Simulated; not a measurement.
# Ba3In2Mg2O5, PBE: a self-consistent calculation at fixed positions

Program: an electronic-structure code (development build), plane waves with its own PAW datasets. The cell is a slab in vacuum. It was generated, and needn't be a real material.

## Input

Lengths are in Å, energies in eV and positions fractional. Keys for the starting density, mixing and convergence are left out.

```yaml
crystal:
  lattice:
    - [4.141529, 0.0, 0.0]
    - [2.087656, -12.667293, 0.0]
    - [0.0, 0.0, 15.346449]
  atoms:
    - { symbol: Ba, position: [0.481939, 0.075448, 0.1917] }
    - { symbol: Ba, position: [0.35962, 0.342365, 0.170168] }
    - { symbol: Ba, position: [0.707264, 0.739852, 0.248423] }
    - { symbol: In, position: [0.022523, 0.852988, 0.094706] }
    - { symbol: In, position: [0.986401, 0.169707, 0.045433] }
    - { symbol: Mg, position: [0.186368, 0.63201, 0.146781] }
    - { symbol: Mg, position: [0.838637, 0.420147, 0.030684] }
    - { symbol: O, position: [0.647241, 0.827996, 0.093872] }
    - { symbol: O, position: [0.054119, 0.88087, 0.236933] }
    - { symbol: O, position: [0.363109, 0.187247, 0.062102] }
    - { symbol: O, position: [0.899221, 0.235672, 0.192556] }
    - { symbol: O, position: [0.967771, 0.010686, 0.066029] }
kpoints:
  mp_grid: { grid: [5, 2, 1], shift: [0.0, 0.5, 0.0] }
magnetization:
  spin_polarized: false
scf:
  occupations: { method: fermi_dirac }
  lower_state_search: "off"
hamiltonian:
  pseudopotentials: { kind: paw }
  xc: pbe
basis:
  ecutwfc: 420
```

## Result

- Free energy: -35722.7605 eV per cell, -2976.8967 eV per atom (its zero depends on the PAW datasets)
- Energy extrapolated to zero smearing: -35722.6645 eV per cell
- Valence electrons: 106
- k-points at the start of the run: 5
- Spin: not polarised

Electrons near each atom are the smooth valence density's integral over a sphere (radii in Å: Ba 1.40, In 1.40, Mg 1.40, O 0.95). The spheres may overlap, only waves up to 11 Å⁻¹ are summed, and the values aren't ionic charges.

| Atom | Electrons |
|---|---|
| Ba 1 | 7.40 |
| Ba 2 | 7.50 |
| Ba 3 | 7.47 |
| In 4 | 12.56 |
| In 5 | 12.51 |
| Mg 6 | 8.95 |
| Mg 7 | 8.80 |
| O 8 | 5.86 |
| O 9 | 5.53 |
| O 10 | 5.94 |
| O 11 | 5.59 |
| O 12 | 5.64 |

Long-wave Fourier components of the smooth valence density, as its integral over the cell times exp(-iG·r), in electrons:

| h k l | d, Å | Re | Im |
|---|---|---|---|
| 0 0 1 | 15.346 | 65.0 | -66.5 |
| 0 1 0 | 12.667 | 17.1 | -3.71 |
| 0 1 1 | 9.769 | 15.4 | -21.3 |
| 0 1 -1 | 9.769 | 5.58 | 1.05 |
| 0 0 2 | 7.673 | 1.64 | -61.0 |
| 0 1 2 | 6.563 | -1.19 | -24.8 |
| 0 1 -2 | 6.563 | 3.37 | -3.51 |
| 0 2 0 | 6.334 | -17.8 | 4.55 |
| 0 2 1 | 5.855 | -4.27 | 17.0 |
| 0 2 -1 | 5.855 | -9.73 | -12.1 |
| 0 0 3 | 5.115 | -12.5 | -23.5 |
| 0 2 2 | 4.885 | 8.72 | 9.95 |
| 0 2 -2 | 4.885 | 5.67 | -8.98 |
| 0 1 3 | 4.743 | -4.49 | -15.3 |

This state isn't known to be the ground state.
